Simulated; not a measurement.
# Br3PbCs, r2SCAN: a self-consistent calculation at fixed positions

Program: an electronic-structure code (development build), plane waves with its own PAW datasets. The cell matches entry 1530681 of the Crystallography Open Database, at 1.177 times its volume per atom.

## Input

Lengths are in Å, energies in eV and positions fractional. Keys for the starting density, mixing and convergence are left out.

```yaml
crystal:
  lattice:
    - [5.917615, 0.0, 0.0]
    - [0.0, 5.917615, 0.0]
    - [0.0, 0.0, 5.917615]
  atoms:
    - { symbol: Br, position: [0.0, 0.5, 0.5] }
    - { symbol: Br, position: [0.5, 0.0, 0.5] }
    - { symbol: Br, position: [0.5, 0.5, 0.0] }
    - { symbol: Pb, position: [0.5, 0.5, 0.5] }
    - { symbol: Cs, position: [0.0, 0.0, 0.0] }
kpoints:
  mp_grid: { grid: [3, 3, 3], shift: [0.5, 0.5, 0.5] }
magnetization:
  spin_polarized: false
scf:
  occupations: { method: methfessel_paxton, width: 0.0575 }
  lower_state_search: "off"
hamiltonian:
  pseudopotentials: { kind: paw }
  xc: r2scan
basis:
  ecutwfc: 500
```

## Result

- Free energy: -25992.6495 eV per cell, -5198.5299 eV per atom (its zero depends on the PAW datasets)
- Energy extrapolated to zero smearing: -25992.6495 eV per cell
- Valence electrons: 44
- k-points at the start of the run: 4
- Spin: not polarised

Electrons near each atom are the smooth valence density's integral over a sphere (radii in Å: Br 1.40, Pb 1.40, Cs 1.40). The spheres may overlap, only waves up to 11 Å⁻¹ are summed, and the values aren't ionic charges.

| Atom | Electrons |
|---|---|
| Br 1 | 6.10 |
| Br 2 | 6.10 |
| Br 3 | 6.10 |
| Pb 4 | 11.82 |
| Cs 5 | 6.66 |

Long-wave Fourier components of the smooth valence density, as its integral over the cell times exp(-iG·r), in electrons:

| h k l | d, Å | Re | Im |
|---|---|---|---|
| 0 0 1 | 5.918 | -10.7 | 0.00 |
| 0 1 0 | 5.918 | -10.7 | 0.00 |
| 1 0 0 | 5.918 | -10.7 | 0.00 |
| 0 1 1 | 4.184 | 9.94 | 0.00 |
| 0 1 -1 | 4.184 | 9.94 | 0.00 |
| 1 0 1 | 4.184 | 9.94 | 0.00 |
| 1 0 -1 | 4.184 | 9.94 | 0.00 |
| 1 1 0 | 4.184 | 9.94 | 0.00 |
| 1 -1 0 | 4.184 | 9.94 | 0.00 |
| 1 1 1 | 3.417 | 6.13 | 0.00 |
| 1 1 -1 | 3.417 | 6.13 | 0.00 |
| 1 -1 1 | 3.417 | 6.13 | 0.00 |
| 1 -1 -1 | 3.417 | 6.13 | 0.00 |
| 0 0 2 | 2.959 | 18.7 | 0.00 |

This state isn't known to be the ground state.
